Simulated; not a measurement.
# BrNC7H4, r2SCAN: a self-consistent calculation at fixed positions

Program: an electronic-structure code (development build), plane waves with its own PAW datasets. The cell is a known structure type with other elements put in, at an estimated volume, with no exact symmetry. It was generated, and needn't be a real material.

## Input

Lengths are in Å, energies in eV and positions fractional. Keys for the starting density, mixing and convergence are left out.

```yaml
crystal:
  lattice:
    - [4.73811797, 4.19487794, 0.00316152]
    - [4.70915515, -4.16261025, -0.03341841]
    - [0.03538571, -0.0176108, -4.0839627]
  atoms:
    - { symbol: Br, position: [0.265951, 0.276847, 0.991438] }
    - { symbol: "N", position: [0.588592, 0.590598, 0.166176] }
    - { symbol: C, position: [0.085755, 0.075941, 0.780167] }
    - { symbol: C, position: [0.149746, 0.883371, 0.706353] }
    - { symbol: C, position: [0.878901, 0.164512, 0.710629] }
    - { symbol: H, position: [0.310274, 0.82102, 0.786173] }
    - { symbol: H, position: [0.81901, 0.31665, 0.774752] }
    - { symbol: C, position: [0.046044, 0.75014, 0.576147] }
    - { symbol: C, position: [0.748169, 0.041665, 0.541282] }
    - { symbol: H, position: [0.09377, 0.59274, 0.49994] }
    - { symbol: H, position: [0.599934, 0.098018, 0.516327] }
    - { symbol: C, position: [0.827379, 0.816545, 0.455244] }
    - { symbol: C, position: [0.704961, 0.665366, 0.293775] }
kpoints:
  mp_grid: { grid: [3, 3, 5], shift: [0.5, 0.0, 0.5] }
magnetization:
  spin_polarized: false
scf:
  occupations: { method: fermi_dirac, width: 0.0296 }
  lower_state_search: "off"
hamiltonian:
  pseudopotentials: { kind: paw }
  xc: r2scan
basis:
  ecutwfc: 500
```

## Result

- Free energy: -4999.0573 eV per cell, -384.5429 eV per atom (its zero depends on the PAW datasets)
- Energy extrapolated to zero smearing: -4999.0573 eV per cell
- Valence electrons: 44
- k-points at the start of the run: 23
- Spin: not polarised

Electrons near each atom are the smooth valence density's integral over a sphere (radii in Å: Br 1.40, N 1.02, C 1.06, H 0.66). The spheres may overlap, only waves up to 11 Å⁻¹ are summed, and the values aren't ionic charges.

| Atom | Electrons |
|---|---|
| Br 1 | 6.11 |
| N 2 | 5.54 |
| C 3 | 4.71 |
| C 4 | 5.27 |
| C 5 | 4.79 |
| H 6 | 0.87 |
| H 7 | 0.96 |
| C 8 | 4.89 |
| C 9 | 4.66 |
| H 10 | 0.93 |
| H 11 | 1.05 |
| C 12 | 4.48 |
| C 13 | 5.28 |

Long-wave Fourier components of the smooth valence density, as its integral over the cell times exp(-iG·r), in electrons:

| h k l | d, Å | Re | Im |
|---|---|---|---|
| 1 0 0 | 6.281 | 7.15 | 3.44 |
| 0 1 0 | 6.238 | 5.72 | 3.31 |
| 1 1 0 | 4.723 | 3.26 | -0.03 |
| 1 -1 0 | 4.179 | 11.5 | -0.81 |
| 0 0 1 | 4.084 | -4.90 | 5.44 |
| 0 1 1 | 3.439 | -0.42 | 2.71 |
| 1 0 1 | 3.426 | 0.42 | 2.38 |
| 1 0 -1 | 3.422 | -11.7 | -17.0 |
| 0 1 -1 | 3.394 | -10.9 | -16.6 |
| 2 0 0 | 3.140 | -5.08 | -5.58 |
| 0 2 0 | 3.119 | -4.38 | -5.54 |
| 1 1 1 | 3.107 | -3.58 | -0.35 |
| 1 1 -1 | 3.071 | -0.15 | -15.3 |
| 2 1 0 | 2.953 | 3.13 | 3.73 |

This state isn't known to be the ground state.
